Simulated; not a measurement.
# Al2Ge2Li2, PBE: a self-consistent calculation at fixed positions

Program: an electronic-structure code (development build), plane waves with its own PAW datasets. The cell is a known structure type with other elements put in, then strained and with its atoms displaced. It was generated, and needn't be a real material.

## Input

Lengths are in Å, energies in eV and positions fractional. Keys for the starting density, mixing and convergence are left out.

```yaml
crystal:
  lattice:
    - [3.999199, -0.007374, -0.000664]
    - [-0.007374, 3.925871, -0.016179]
    - [-0.001186, -0.028872, 7.100321]
  atoms:
    - { symbol: Al, position: [0.750517, 0.252422, 0.998987] }
    - { symbol: Al, position: [0.246803, 0.765605, 0.996507] }
    - { symbol: Ge, position: [0.256203, 0.25199, 0.226533] }
    - { symbol: Ge, position: [0.739303, 0.747611, 0.768066] }
    - { symbol: Li, position: [0.26826, 0.242127, 0.626007] }
    - { symbol: Li, position: [0.752843, 0.759127, 0.38067] }
kpoints:
  mp_grid: { grid: [5, 5, 3], shift: [0.5, 0.5, 0.5] }
magnetization:
  spin_polarized: false
scf:
  occupations: { method: gaussian, width: 0.1036 }
  lower_state_search: "off"
hamiltonian:
  pseudopotentials: { kind: paw }
  xc: pbe
basis:
  ecutwfc: 420
```

## Result

- Free energy: -10075.6571 eV per cell, -1679.2762 eV per atom (its zero depends on the PAW datasets)
- Energy extrapolated to zero smearing: -10075.6571 eV per cell
- Valence electrons: 40
- k-points at the start of the run: 38
- Spin: not polarised

Electrons near each atom are the smooth valence density's integral over a sphere (radii in Å: Al 1.40, Ge 1.40, Li 1.40). The spheres may overlap, only waves up to 11 Å⁻¹ are summed, and the values aren't ionic charges.

| Atom | Electrons |
|---|---|
| Al 1 | 2.29 |
| Al 2 | 2.29 |
| Ge 3 | 13.10 |
| Ge 4 | 13.11 |
| Li 5 | 2.47 |
| Li 6 | 2.48 |

Long-wave Fourier components of the smooth valence density, as the integral over the cell of the density times exp(-iG·r), in electrons:

| h k l | d, Å | Re | Im |
|---|---|---|---|
| 0 0 1 | 7.100 | 4.12 | 0.20 |
| 1 0 0 | 3.999 | -1.37 | 0.00 |
| 0 0 2 | 3.550 | -18.7 | -0.66 |
| 1 0 -1 | 3.485 | 18.2 | 0.06 |
| 1 0 1 | 3.484 | -18.2 | -0.92 |
| 0 1 -1 | 3.447 | 18.0 | -0.39 |
| 0 1 1 | 3.424 | -18.2 | -0.45 |
| 1 -1 0 | 2.807 | 21.4 | -0.03 |
| 1 1 0 | 2.796 | -21.4 | -0.08 |
| 1 0 -2 | 2.655 | 9.01 | -0.20 |
| 1 0 2 | 2.655 | -7.14 | 0.19 |
| 0 1 -2 | 2.644 | 8.32 | -0.02 |
| 0 1 2 | 2.622 | -7.76 | -0.01 |
| 1 -1 1 | 2.615 | -0.99 | 0.19 |

This state isn't known to be the ground state.
